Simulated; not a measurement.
# Li2Cd6, LDA: a self-consistent calculation at fixed positions

Program: an electronic-structure code (development build), plane waves with its own PAW datasets. The cell is a known structure type with other elements put in, at an estimated volume. It was generated, and needn't be a real material.

## Input

Lengths are in Å, energies in eV and positions fractional. Keys for the starting density, mixing and convergence are left out.

```yaml
crystal:
  lattice:
    - [2.991604, 5.18161, 0.0]
    - [-2.991604, 5.18161, 0.0]
    - [0.0, -3.454406, 5.572598]
  atoms:
    - { symbol: Li, position: [0.182, 0.182, 0.546] }
    - { symbol: Li, position: [0.818, 0.818, 0.454] }
    - { symbol: Cd, position: [0.422, 0.0785, 0.2415] }
    - { symbol: Cd, position: [0.741, 0.422, 0.2415] }
    - { symbol: Cd, position: [0.0785, 0.741, 0.2415] }
    - { symbol: Cd, position: [0.578, 0.9215, 0.7585] }
    - { symbol: Cd, position: [0.259, 0.578, 0.7585] }
    - { symbol: Cd, position: [0.9215, 0.259, 0.7585] }
kpoints:
  mp_grid: { grid: [4, 4, 3], shift: [0.0, 0.0, 0.5] }
magnetization:
  spin_polarized: false
scf:
  occupations: { method: fermi_dirac }
  lower_state_search: "off"
hamiltonian:
  pseudopotentials: { kind: paw }
  xc: lda
basis:
  ecutwfc: 420
```

## Result

- Free energy: -49108.0523 eV per cell, -6138.5065 eV per atom (its zero depends on the PAW datasets)
- Energy extrapolated to zero smearing: -49107.9859 eV per cell
- Valence electrons: 126
- k-points at the start of the run: 26
- Spin: not polarised

Electrons near each atom are the smooth valence density's integral over a sphere (radii in Å: Li 1.40, Cd 1.40). The spheres may overlap, only waves up to 11 Å⁻¹ are summed, and the values aren't ionic charges.

| Atom | Electrons |
|---|---|
| Li 1 | 3.45 |
| Li 2 | 3.45 |
| Cd 3 | 18.71 |
| Cd 4 | 18.71 |
| Cd 5 | 18.71 |
| Cd 6 | 18.71 |
| Cd 7 | 18.71 |
| Cd 8 | 18.71 |

Long-wave Fourier components of the smooth valence density, as its integral over the cell times exp(-iG·r), in electrons:

| h k l | d, Å | Re | Im |
|---|---|---|---|
| 0 0 1 | 5.573 | 0.78 | 0.00 |
| 1 1 0 | 4.404 | -4.91 | 0.00 |
| 0 1 -1 | 4.404 | -4.91 | 0.00 |
| 1 0 -1 | 4.404 | -4.91 | 0.00 |
| 0 1 1 | 3.253 | 0.99 | 0.00 |
| 1 0 1 | 3.253 | 0.99 | 0.00 |
| 1 1 -2 | 3.253 | 0.98 | 0.00 |
| 1 2 -1 | 2.992 | -36.4 | 0.00 |
| 2 1 -1 | 2.992 | -36.4 | 0.00 |
| 1 -1 0 | 2.992 | -36.5 | 0.00 |
| 1 1 1 | 2.809 | 4.30 | 0.00 |
| 0 1 -2 | 2.809 | 4.31 | 0.00 |
| 1 0 -2 | 2.809 | 4.30 | 0.00 |
| 0 0 2 | 2.786 | -73.0 | 0.00 |

This state isn't known to be the ground state.
